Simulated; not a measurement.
# BCo2Be2, HSE06: a self-consistent calculation at fixed positions

Program: an electronic-structure code (development build), plane waves with its own PAW datasets. The cell is a known structure type with other elements put in, at an estimated volume. It was generated, and needn't be a real material.

## Input

Lengths are in Å, energies in eV and positions fractional. Keys for the starting density, mixing and convergence are left out.

```yaml
crystal:
  lattice:
    - [1.43740711, 2.48965716, 0.0]
    - [-1.43740711, 2.48965716, 0.0]
    - [0.0, 0.0, 4.94943005]
  atoms:
    - { symbol: B, position: [0.0, 0.0, 0.0] }
    - { symbol: Co, position: [0.33333, 0.33334, 0.2759], spin: 3.0 }
    - { symbol: Co, position: [0.66667, 0.66666, 0.7241], spin: 3.0 }
    - { symbol: Be, position: [0.33333, 0.33334, 0.622] }
    - { symbol: Be, position: [0.66667, 0.66666, 0.378] }
kpoints:
  mp_grid: { grid: [4, 4, 2], shift: [0, 0, 0] }
magnetization:
  spin_polarized: true
scf:
  occupations: { method: fermi_dirac }
hamiltonian:
  pseudopotentials: { kind: paw }
  xc: hse06
basis:
  ecutwfc: 420
```

## Result

The hybrid ran on the mesh above. Its free energy and density were then corrected to a 7×7×4 mesh, by adding the change that a PBE run showed between the two meshes.

- Free energy: -10579.9777 eV per cell, -2115.9955 eV per atom (its zero depends on the PAW datasets)
- Valence electrons: 41
- k-points at the start of the run: 8
- Spin: collinear, with every site's spin moment under 0.01 μB

Electrons near each atom are the smooth valence density's integral over a sphere (radii in Å: B 1.15, Co 1.39, Be 1.31). The spheres may overlap, only waves up to 11 Å⁻¹ are summed, and the values aren't ionic charges.

| Atom | Electrons |
|---|---|
| B 1 | 2.81 |
| Co 2 | 18.11 |
| Co 3 | 18.11 |
| Be 4 | 6.24 |
| Be 5 | 6.24 |

Long-wave Fourier components of the smooth valence density, as its integral over the cell times exp(-iG·r), in electrons:

| h k l | d, Å | Re | Im |
|---|---|---|---|
| 0 0 1 | 4.949 | -4.71 | 0.00 |
| 1 1 0 | 2.490 | -10.9 | 0.00 |
| 0 1 0 | 2.490 | -10.9 | 0.00 |
| 1 0 0 | 2.490 | -10.9 | 0.00 |
| 0 0 2 | 2.475 | -20.5 | 0.00 |
| 0 1 1 | 2.224 | -15.2 | 0.00 |
| 0 1 -1 | 2.224 | 20.3 | 0.00 |
| 1 0 1 | 2.224 | -15.2 | 0.00 |
| 1 0 -1 | 2.224 | 20.3 | 0.00 |
| 1 1 1 | 2.224 | 20.3 | 0.00 |
| 1 1 -1 | 2.224 | -15.2 | 0.00 |
| 0 1 2 | 1.755 | 13.0 | 0.00 |
| 0 1 -2 | 1.755 | 3.45 | 0.00 |
| 1 0 2 | 1.755 | 13.0 | 0.00 |

This state isn't known to be the ground state.
